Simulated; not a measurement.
# HfLi2Cl6, PBE: a self-consistent calculation at fixed positions

Program: an electronic-structure code (development build), plane waves with its own PAW datasets. The cell is a known structure type with other elements put in, then strained and with its atoms displaced. It was generated, and needn't be a real material.

## Input

Lengths are in Å, energies in eV and positions fractional. Keys for the starting density, mixing and convergence are left out.

```yaml
crystal:
  lattice:
    - [2.955713, 5.120225, -0.000781]
    - [-2.955058, 5.119846, -0.001788]
    - [0.00094, -0.001385, 5.520526]
  atoms:
    - { symbol: Hf, position: [0.00859, 0.047724, 0.014388] }
    - { symbol: Li, position: [0.352284, 0.322098, 0.524746] }
    - { symbol: Li, position: [0.660328, 0.700875, 0.497521] }
    - { symbol: Cl, position: [0.057175, 0.271767, 0.297047] }
    - { symbol: Cl, position: [0.697196, 0.024309, 0.2583] }
    - { symbol: Cl, position: [0.32324, 0.673539, 0.256204] }
    - { symbol: Cl, position: [0.654467, 0.304638, 0.780484] }
    - { symbol: Cl, position: [0.309712, 0.029272, 0.746048] }
    - { symbol: Cl, position: [0.009173, 0.683319, 0.764423] }
kpoints:
  mp_grid: { grid: [4, 4, 3], shift: [0.0, 0.0, 0.5] }
magnetization:
  spin_polarized: false
scf:
  occupations: { method: fermi_dirac }
  lower_state_search: "off"
hamiltonian:
  pseudopotentials: { kind: paw }
  xc: pbe
basis:
  ecutwfc: 420
```

## Result

- Free energy: -22621.5902 eV per cell, -2513.5100 eV per atom (its zero depends on the PAW datasets)
- Energy extrapolated to zero smearing: -22621.5902 eV per cell
- Valence electrons: 74
- k-points at the start of the run: 26
- Spin: not polarised

Electrons near each atom are the smooth valence density's integral over a sphere (radii in Å: Hf 1.40, Li 1.40, Cl 1.28). The spheres may overlap, only waves up to 11 Å⁻¹ are summed, and the values aren't ionic charges.

| Atom | Electrons |
|---|---|
| Hf 1 | 24.50 |
| Li 2 | 3.28 |
| Li 3 | 2.73 |
| Cl 4 | 6.48 |
| Cl 5 | 6.37 |
| Cl 6 | 6.32 |
| Cl 7 | 6.38 |
| Cl 8 | 6.41 |
| Cl 9 | 6.29 |

Long-wave Fourier components of the smooth valence density, as its integral over the cell times exp(-iG·r), in electrons:

| h k l | d, Å | Re | Im |
|---|---|---|---|
| 0 0 1 | 5.521 | 16.9 | -1.55 |
| 1 1 0 | 5.120 | 20.5 | -4.57 |
| 1 0 0 | 5.120 | 20.6 | -3.68 |
| 0 1 0 | 5.119 | 22.8 | -8.85 |
| 1 1 -1 | 3.755 | 23.4 | -2.22 |
| 0 1 -1 | 3.755 | 19.8 | -2.62 |
| 1 0 1 | 3.754 | 20.3 | -2.05 |
| 1 0 -1 | 3.754 | 20.9 | 2.15 |
| 1 1 1 | 3.753 | 19.9 | -8.61 |
| 0 1 1 | 3.752 | 19.2 | -7.67 |
| 2 1 0 | 2.956 | 6.56 | -6.08 |
| 1 2 0 | 2.956 | 7.58 | -11.1 |
| 1 -1 0 | 2.955 | 13.1 | 4.31 |
| 0 0 2 | 2.760 | 1.66 | 0.38 |

This state isn't known to be the ground state.
